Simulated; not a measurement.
# Pt2Sn2Hf2, revPBE with spin-orbit coupling: a self-consistent calculation at fixed positions

Program: an electronic-structure code (development build), plane waves with its own PAW datasets. The cell is a known structure type with other elements put in, at an estimated volume, with no exact symmetry. It was generated, and needn't be a real material.

## Input

Lengths are in Å, energies in eV and positions fractional. Keys for the starting density, mixing and convergence are left out.

```yaml
crystal:
  lattice:
    - [-3.08479582, 0.04223975, 2.98310508]
    - [3.28518845, -0.13411901, 3.18349771]
    - [-0.17635876, 6.32773461, -0.09187926]
  atoms:
    - { symbol: Pt, position: [0.018104, 0.988784, 0.496784] }
    - { symbol: Pt, position: [0.486546, 0.492559, 0.00089] }
    - { symbol: Sn, position: [0.00952, 0.987411, 0.00453] }
    - { symbol: Sn, position: [0.494485, 0.490917, 0.503233] }
    - { symbol: Hf, position: [0.964719, 0.504981, 0.225189] }
    - { symbol: Hf, position: [0.478232, 0.995035, 0.745284] }
kpoints:
  mp_grid: { grid: [4, 4, 3], shift: [0.0, 0.0, 0.0] }
magnetization:
  noncollinear: true
  spin_orbit: true
scf:
  occupations: { method: fermi_dirac }
hamiltonian:
  pseudopotentials: { kind: paw_fr }
  xc: revpbe
basis:
  ecutwfc: 420
```

## Result

- Free energy: -68697.3110 eV per cell, -11449.5518 eV per atom (its zero depends on the PAW datasets)
- Energy extrapolated to zero smearing: -68697.2530 eV per cell
- Valence electrons: 116
- k-points at the start of the run: 26
- Spin: spinor wavefunctions, with every site's spin moment under 0.01 μB

Electrons near each atom are the smooth valence density's integral over a sphere (radii in Å: Pt 1.40, Sn 1.40, Hf 1.40). The spheres may overlap, only waves up to 11 Å⁻¹ are summed, and the values aren't ionic charges.

| Atom | Electrons |
|---|---|
| Pt 1 | 17.05 |
| Pt 2 | 17.14 |
| Sn 3 | 12.61 |
| Sn 4 | 12.50 |
| Hf 5 | 24.39 |
| Hf 6 | 24.34 |

Long-wave Fourier components of the smooth valence density, as the integral over the cell of the density times exp(-iG·r), in electrons:

| h k l | d, Å | Re | Im |
|---|---|---|---|
| 0 0 1 | 6.319 | 2.93 | -0.24 |
| 0 1 0 | 4.566 | -0.02 | 1.92 |
| 1 0 0 | 4.288 | -0.36 | -1.99 |
| 0 1 -1 | 3.809 | -10.3 | -38.9 |
| 0 1 1 | 3.602 | -9.88 | 37.6 |
| 1 0 1 | 3.578 | 4.08 | -37.3 |
| 1 0 -1 | 3.519 | -9.42 | 38.7 |
| 1 -1 0 | 3.176 | 4.17 | -9.54 |
| 0 0 2 | 3.159 | 4.62 | -7.15 |
| 1 1 0 | 3.078 | 3.89 | -4.46 |
| 1 -1 1 | 2.902 | -4.42 | -0.16 |
| 1 1 -1 | 2.797 | -1.77 | 1.40 |
| 1 -1 -1 | 2.778 | 0.51 | 1.68 |
| 1 1 1 | 2.738 | -2.36 | 0.23 |

This state isn't known to be the ground state.
